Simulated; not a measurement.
# Os4Th2, PBE: a self-consistent calculation at fixed positions

Program: an electronic-structure code (development build), plane waves with its own PAW datasets. The cell is strained, with displaced atoms. It was generated, and needn't be a real material.

## Input

Lengths are in Å, energies in eV and positions fractional. Keys for the starting density, mixing and convergence are left out.

```yaml
crystal:
  lattice:
    - [-0.094306, 3.977456, 3.865241]
    - [3.81894, -0.005695, 3.77663]
    - [3.751432, 3.821337, 0.061813]
  atoms:
    - { symbol: Os, position: [0.593427, 0.627897, 0.618312] }
    - { symbol: Os, position: [0.189214, 0.55478, 0.623264] }
    - { symbol: Os, position: [0.602379, 0.715402, 0.128341] }
    - { symbol: Os, position: [0.572313, 0.069202, 0.66827] }
    - { symbol: Th, position: [0.008377, 0.961881, 0.03181] }
    - { symbol: Th, position: [0.290319, 0.267592, 0.243929] }
kpoints:
  mp_grid: { grid: [4, 4, 4], shift: [0.5, 0.0, 0.0] }
magnetization:
  spin_polarized: false
scf:
  occupations: { method: fermi_dirac, width: 0.0195 }
  lower_state_search: "off"
hamiltonian:
  pseudopotentials: { kind: paw }
  xc: pbe
basis:
  ecutwfc: 420
```

## Result

- Free energy: -72003.3389 eV per cell, -12000.5565 eV per atom (its zero depends on the PAW datasets)
- Energy extrapolated to zero smearing: -72003.3366 eV per cell
- Valence electrons: 88
- k-points at the start of the run: 32
- Spin: not polarised

Electrons near each atom are the smooth valence density's integral over a sphere (radii in Å: Os 1.40, Th 1.40). The spheres may overlap, only waves up to 11 Å⁻¹ are summed, and the values aren't ionic charges.

| Atom | Electrons |
|---|---|
| Os 1 | 15.31 |
| Os 2 | 15.23 |
| Os 3 | 15.48 |
| Os 4 | 15.46 |
| Th 5 | 8.83 |
| Th 6 | 8.91 |

Long-wave Fourier components of the smooth valence density, as its integral over the cell times exp(-iG·r), in electrons:

| h k l | d, Å | Re | Im |
|---|---|---|---|
| 1 0 0 | 4.564 | -21.4 | 0.86 |
| 0 1 0 | 4.426 | -5.57 | 14.4 |
| 1 1 1 | 4.419 | -8.43 | -7.59 |
| 0 0 1 | 4.326 | -8.15 | 10.3 |
| 1 0 1 | 3.897 | 6.28 | -0.82 |
| 0 1 1 | 3.830 | 10.6 | -0.15 |
| 1 1 0 | 3.788 | -9.81 | 1.84 |
| 1 -1 0 | 2.790 | 6.88 | 12.4 |
| 2 1 1 | 2.771 | 4.45 | 0.57 |
| 1 0 -1 | 2.701 | 5.01 | 7.38 |
| 1 2 1 | 2.685 | 3.10 | -10.8 |
| 1 1 2 | 2.676 | 6.65 | 1.70 |
| 0 1 -1 | 2.665 | 7.27 | 3.15 |
| 2 0 1 | 2.396 | 11.4 | 8.02 |

This state isn't known to be the ground state.
